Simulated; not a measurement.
# Y2As2, PBE: a self-consistent calculation at fixed positions

Program: an electronic-structure code (development build), plane waves with its own PAW datasets. The cell is strained, with displaced atoms. It was generated, and needn't be a real material.

## Input

Lengths are in Å, energies in eV and positions fractional. Keys for the starting density, mixing and convergence are left out.

```yaml
crystal:
  lattice:
    - [-2.725248, 6.035482, 2.895866]
    - [2.873041, 0.073658, 2.896345]
    - [2.98145, 3.163217, -0.034751]
  atoms:
    - { symbol: "Y", position: [0.236604, 0.739125, 0.515929] }
    - { symbol: "Y", position: [0.746393, 0.252138, 0.519648] }
    - { symbol: As, position: [0.000298, 0.999817, 0.013281] }
    - { symbol: As, position: [0.501217, 0.492476, 0.014766] }
kpoints:
  mp_grid: { grid: [3, 5, 5], shift: [0.0, 0.0, 0.5] }
magnetization:
  spin_polarized: false
scf:
  occupations: { method: fermi_dirac }
  lower_state_search: "off"
hamiltonian:
  pseudopotentials: { kind: paw }
  xc: pbe
basis:
  ecutwfc: 420
```

## Result

- Free energy: -17415.6852 eV per cell, -4353.9213 eV per atom (its zero depends on the PAW datasets)
- Energy extrapolated to zero smearing: -17415.6762 eV per cell
- Valence electrons: 52
- k-points at the start of the run: 38
- Spin: not polarised

Electrons near each atom are the smooth valence density's integral over a sphere (radii in Å: Y 1.40, As 1.40). The spheres may overlap, only waves up to 11 Å⁻¹ are summed, and the values aren't ionic charges.

| Atom | Electrons |
|---|---|
| Y 1 | 8.80 |
| Y 2 | 8.80 |
| As 3 | 14.23 |
| As 4 | 14.18 |

Long-wave Fourier components of the smooth valence density, as its integral over the cell times exp(-iG·r), in electrons:

| h k l | d, Å | Re | Im |
|---|---|---|---|
| 1 0 0 | 6.688 | 0.55 | 0.11 |
| 1 0 1 | 3.742 | -0.53 | 0.20 |
| 0 1 1 | 3.544 | 0.63 | -0.47 |
| 0 0 1 | 3.507 | 10.1 | -0.59 |
| 0 1 0 | 3.507 | -0.49 | -0.53 |
| 1 1 1 | 3.453 | 10.0 | -1.15 |
| 2 0 0 | 3.344 | 10.1 | -1.47 |
| 1 -1 0 | 3.342 | 9.97 | -0.94 |
| 2 0 1 | 3.067 | 31.2 | -2.07 |
| 1 1 0 | 2.913 | 29.7 | 1.18 |
| 1 -1 -1 | 2.886 | 29.4 | 2.51 |
| 2 1 1 | 2.743 | -1.10 | -0.27 |
| 1 0 -1 | 2.713 | -0.16 | -0.06 |
| 2 -1 0 | 2.649 | -0.16 | 0.52 |

This state isn't known to be the ground state.
